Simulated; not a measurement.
# Zr2Se2O6, a composed functional: a self-consistent calculation at fixed positions

Program: an electronic-structure code (development build), plane waves with its own PAW datasets. The cell is a known structure type with other elements put in, at an estimated volume. It was generated, and needn't be a real material.

## Input

Lengths are in Å, energies in eV and positions fractional. Keys for the starting density, mixing and convergence are left out.

```yaml
crystal:
  lattice:
    - [6.136282, 0.0, 0.0]
    - [0.0, 5.11332, 0.0]
    - [-1.245562, 0.0, 3.96997]
  atoms:
    - { symbol: Zr, position: [0.7016, 0.25, 0.3473] }
    - { symbol: Zr, position: [0.2984, 0.75, 0.6527] }
    - { symbol: Se, position: [0.1566, 0.25, 0.0639] }
    - { symbol: Se, position: [0.8434, 0.75, 0.9361] }
    - { symbol: O, position: [0.1081, 0.25, 0.6735] }
    - { symbol: O, position: [0.8919, 0.75, 0.3265] }
    - { symbol: O, position: [0.3287, 0.4855, 0.1743] }
    - { symbol: O, position: [0.6713, 0.9855, 0.8257] }
    - { symbol: O, position: [0.6713, 0.5145, 0.8257] }
    - { symbol: O, position: [0.3287, 0.0145, 0.1743] }
kpoints:
  mp_grid: { grid: [3, 4, 5], shift: [0.0, 0.0, 0.5] }
magnetization:
  spin_polarized: false
scf:
  occupations: { method: fermi_dirac }
  lower_state_search: "off"
hamiltonian:
  pseudopotentials: { kind: paw }
  xc: { exchange: { pbe: 0.87, rpw86: 0.13 }, correlation: pbe }
basis:
  ecutwfc: 420
```

## Result

- Free energy: -22725.0970 eV per cell, -2272.5097 eV per atom (its zero depends on the PAW datasets)
- Energy extrapolated to zero smearing: -22724.9466 eV per cell
- Valence electrons: 92
- k-points at the start of the run: 24
- Spin: not polarised

Electrons near each atom are the smooth valence density's integral over a sphere (radii in Å: Zr 1.40, Se 1.40, O 0.95). The spheres may overlap, only waves up to 11 Å⁻¹ are summed, and the values aren't ionic charges.

| Atom | Electrons |
|---|---|
| Zr 1 | 9.85 |
| Zr 2 | 9.85 |
| Se 3 | 18.62 |
| Se 4 | 18.62 |
| O 5 | 5.96 |
| O 6 | 5.96 |
| O 7 | 5.96 |
| O 8 | 5.96 |
| O 9 | 5.96 |
| O 10 | 5.96 |

Long-wave Fourier components of the smooth valence density, as its integral over the cell times exp(-iG·r), in electrons:

| h k l | d, Å | Re | Im |
|---|---|---|---|
| 1 0 0 | 5.855 | 7.98 | 0.00 |
| 0 0 1 | 3.970 | 18.5 | 0.00 |
| 1 0 -1 | 3.867 | 13.5 | 0.00 |
| 1 1 0 | 3.851 | -13.8 | 0.00 |
| 1 -1 0 | 3.851 | 13.8 | 0.00 |
| 0 1 1 | 3.136 | -12.2 | 0.00 |
| 0 1 -1 | 3.136 | 12.2 | 0.00 |
| 1 1 -1 | 3.084 | -26.3 | 0.00 |
| 1 -1 -1 | 3.084 | 26.3 | 0.00 |
| 2 0 0 | 2.927 | -24.9 | 0.00 |
| 1 0 1 | 2.906 | -0.84 | 0.00 |
| 2 0 -1 | 2.788 | -14.4 | 0.00 |
| 0 2 0 | 2.557 | -21.3 | 0.00 |
| 2 1 0 | 2.541 | -29.6 | 0.00 |

This state isn't known to be the ground state.
